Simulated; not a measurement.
# Cr2Cl4, a composed functional: a self-consistent calculation at fixed positions

Program: an electronic-structure code (development build), plane waves with its own PAW datasets. The cell matches entry 2310476 of the Crystallography Open Database, at 0.974 times its volume per atom.

## Input

Lengths are in Å, energies in eV and positions fractional. Keys for the starting density, mixing and convergence are left out.

```yaml
crystal:
  lattice:
    - [6.56390052, 0.0, 0.0]
    - [0.0, 5.90562685, 0.0]
    - [0.0, 0.0, 3.44998849]
  atoms:
    - { symbol: Cr, position: [0.0, 0.0, 0.0] }
    - { symbol: Cr, position: [0.5, 0.5, 0.5] }
    - { symbol: Cl, position: [0.359, 0.27, 0.0] }
    - { symbol: Cl, position: [0.641, 0.73, 0.0] }
    - { symbol: Cl, position: [0.859, 0.23, 0.5] }
    - { symbol: Cl, position: [0.141, 0.77, 0.5] }
kpoints:
  mp_grid: { grid: [3, 3, 5], shift: [0.5, 0.0, 0.0] }
magnetization:
  spin_polarized: false
scf:
  occupations: { method: cold, width: 0.0255 }
  lower_state_search: "off"
hamiltonian:
  pseudopotentials: { kind: paw }
  xc:
    exchange: { pbe: { weight: 1.0, kappa: 0.981, mu: 0.1295 } }
    correlation: lda
basis:
  ecutwfc: 420
```

## Result

- Free energy: -11060.0412 eV per cell, -1843.3402 eV per atom (its zero depends on the PAW datasets)
- Energy extrapolated to zero smearing: -11060.0421 eV per cell
- Valence electrons: 56
- k-points at the start of the run: 12
- Spin: not polarised

Electrons near each atom are the smooth valence density's integral over a sphere (radii in Å: Cr 1.40, Cl 1.28). The spheres may overlap, only waves up to 11 Å⁻¹ are summed, and the values aren't ionic charges.

| Atom | Electrons |
|---|---|
| Cr 1 | 13.12 |
| Cr 2 | 13.12 |
| Cl 3 | 6.26 |
| Cl 4 | 6.26 |
| Cl 5 | 6.26 |
| Cl 6 | 6.26 |

Long-wave Fourier components of the smooth valence density, as its integral over the cell times exp(-iG·r), in electrons:

| h k l | d, Å | Re | Im |
|---|---|---|---|
| 1 1 0 | 4.390 | 24.1 | 0.00 |
| 1 -1 0 | 4.390 | 24.1 | 0.00 |
| 2 0 0 | 3.282 | 16.7 | 0.00 |
| 1 0 1 | 3.054 | 9.75 | 0.00 |
| 1 0 -1 | 3.054 | 9.75 | 0.00 |
| 0 1 1 | 2.979 | 16.8 | 0.00 |
| 0 1 -1 | 2.979 | 16.8 | 0.00 |
| 0 2 0 | 2.953 | 5.37 | 0.00 |
| 2 1 0 | 2.869 | 12.7 | 0.00 |
| 2 -1 0 | 2.869 | -12.7 | 0.00 |
| 1 1 1 | 2.713 | -9.13 | 0.00 |
| 1 1 -1 | 2.713 | -9.13 | 0.00 |
| 1 -1 1 | 2.713 | 9.13 | 0.00 |
| 1 -1 -1 | 2.713 | 9.13 | 0.00 |

This state isn't known to be the ground state.
